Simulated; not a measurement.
# I2N2Sr4, r2SCAN: a self-consistent calculation at fixed positions

Program: an electronic-structure code (development build), plane waves with its own PAW datasets. The cell is a known structure type with other elements put in, at an estimated volume. It was generated, and needn't be a real material.

## Input

Lengths are in Å, energies in eV and positions fractional. Keys for the starting density, mixing and convergence are left out.

```yaml
crystal:
  lattice:
    - [1.96668, 3.406386, 0.0]
    - [-1.96668, 3.406386, 0.0]
    - [0.0, 0.0, 22.503633]
  atoms:
    - { symbol: I, position: [0.3333, 0.3334, 0.75] }
    - { symbol: I, position: [0.6666, 0.6667, 0.25] }
    - { symbol: "N", position: [0.0, 0.0, 0.0] }
    - { symbol: "N", position: [0.0, 0.0, 0.5] }
    - { symbol: Sr, position: [0.3333, 0.3334, 0.0826] }
    - { symbol: Sr, position: [0.6666, 0.6667, 0.5826] }
    - { symbol: Sr, position: [0.3333, 0.3334, 0.4174] }
    - { symbol: Sr, position: [0.6667, 0.6667, 0.9174] }
kpoints:
  mp_grid: { grid: [5, 5, 1], shift: [0.0, 0.0, 0.0] }
magnetization:
  spin_polarized: false
scf:
  occupations: { method: cold, width: 0.0313 }
  lower_state_search: "off"
hamiltonian:
  pseudopotentials: { kind: paw }
  xc: r2scan
basis:
  ecutwfc: 500
```

## Result

- Free energy: -30048.5173 eV per cell, -3756.0647 eV per atom (its zero depends on the PAW datasets)
- Energy extrapolated to zero smearing: -30048.5162 eV per cell
- Valence electrons: 84
- k-points at the start of the run: 13
- Spin: not polarised

Electrons near each atom are the smooth valence density's integral over a sphere (radii in Å: I 1.40, N 1.02, Sr 1.40). The spheres may overlap, only waves up to 11 Å⁻¹ are summed, and the values aren't ionic charges.

| Atom | Electrons |
|---|---|
| I 1 | 15.04 |
| I 2 | 15.04 |
| N 3 | 4.47 |
| N 4 | 4.47 |
| Sr 5 | 7.95 |
| Sr 6 | 7.95 |
| Sr 7 | 7.95 |
| Sr 8 | 7.95 |

Long-wave Fourier components of the smooth valence density, as the integral over the cell of the density times exp(-iG·r), in electrons:

| h k l | d, Å | Re | Im |
|---|---|---|---|
| 0 0 2 | 11.252 | -3.99 | 0.00 |
| 0 0 4 | 5.626 | 25.1 | 0.00 |
| 0 0 6 | 3.751 | -38.6 | 0.00 |
| 0 1 0 | 3.406 | -14.0 | 0.01 |
| 1 0 0 | 3.406 | -14.0 | -0.01 |
| 1 1 0 | 3.406 | -14.0 | 0.00 |
| 0 1 1 | 3.368 | 10.2 | 0.00 |
| 0 1 -1 | 3.368 | -10.2 | 0.00 |
| 1 0 1 | 3.368 | 10.2 | 0.01 |
| 1 0 -1 | 3.368 | -10.2 | 0.00 |
| 1 1 1 | 3.368 | -10.2 | 0.00 |
| 1 1 -1 | 3.368 | 10.2 | 0.00 |
| 0 1 2 | 3.260 | 13.2 | 0.00 |
| 0 1 -2 | 3.260 | 13.2 | 0.00 |

This state isn't known to be the ground state.
